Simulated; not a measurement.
# Ge4Nd2, PBE: a self-consistent calculation at fixed positions

Program: an electronic-structure code (development build), plane waves with its own PAW datasets. The cell is a known structure type with other elements put in, at an estimated volume. It was generated, and needn't be a real material.

## Input

Lengths are in Å, energies in eV and positions fractional. Keys for the starting density, mixing and convergence are left out.

```yaml
crystal:
  lattice:
    - [0.0, 4.247316, 0.0]
    - [4.247316, 0.0, 0.0]
    - [2.123658, 2.123658, -7.004817]
  atoms:
    - { symbol: Ge, position: [0.416, 0.416, 0.168] }
    - { symbol: Ge, position: [0.166, 0.666, 0.668] }
    - { symbol: Ge, position: [0.334, 0.834, 0.332] }
    - { symbol: Ge, position: [0.584, 0.584, 0.832] }
    - { symbol: Nd, position: [0.0, 0.0, 0.0] }
    - { symbol: Nd, position: [0.75, 0.25, 0.5] }
kpoints:
  mp_grid: { grid: [5, 5, 3], shift: [0.0, 0.0, 0.0] }
magnetization:
  spin_polarized: false
scf:
  occupations: { method: cold, width: 0.0789 }
  lower_state_search: "off"
hamiltonian:
  pseudopotentials: { kind: paw }
  xc: pbe
basis:
  ecutwfc: 420
```

## Result

- Free energy: -31841.4793 eV per cell, -5306.9132 eV per atom (its zero depends on the PAW datasets)
- Energy extrapolated to zero smearing: -31841.4670 eV per cell
- Valence electrons: 84
- k-points at the start of the run: 24
- Spin: not polarised

Electrons near each atom are the smooth valence density's integral over a sphere (radii in Å: Ge 1.40, Nd 1.40). The spheres may overlap, only waves up to 11 Å⁻¹ are summed, and the values aren't ionic charges.

| Atom | Electrons |
|---|---|
| Ge 1 | 13.25 |
| Ge 2 | 13.25 |
| Ge 3 | 13.25 |
| Ge 4 | 13.25 |
| Nd 5 | 11.60 |
| Nd 6 | 11.60 |

Long-wave Fourier components of the smooth valence density, as its integral over the cell times exp(-iG·r), in electrons:

| h k l | d, Å | Re | Im |
|---|---|---|---|
| 0 1 0 | 4.065 | -10.4 | 10.4 |
| 0 1 1 | 4.065 | -10.4 | -10.4 |
| 1 0 0 | 4.065 | -10.4 | -10.4 |
| 1 0 1 | 4.065 | -10.4 | 10.4 |
| 0 0 2 | 3.502 | -6.11 | 0.00 |
| 0 1 2 | 3.142 | 7.10 | -7.10 |
| 0 1 -1 | 3.142 | 7.10 | 7.10 |
| 1 0 2 | 3.142 | 7.10 | 7.10 |
| 1 0 -1 | 3.142 | 7.10 | -7.10 |
| 1 1 0 | 2.760 | 29.7 | 0.00 |
| 1 1 2 | 2.760 | 29.7 | 0.00 |
| 1 -1 1 | 2.760 | 29.7 | 0.00 |
| 1 -1 -1 | 2.760 | 29.7 | 0.00 |
| 0 1 3 | 2.339 | 18.9 | 18.9 |

This state isn't known to be the ground state.
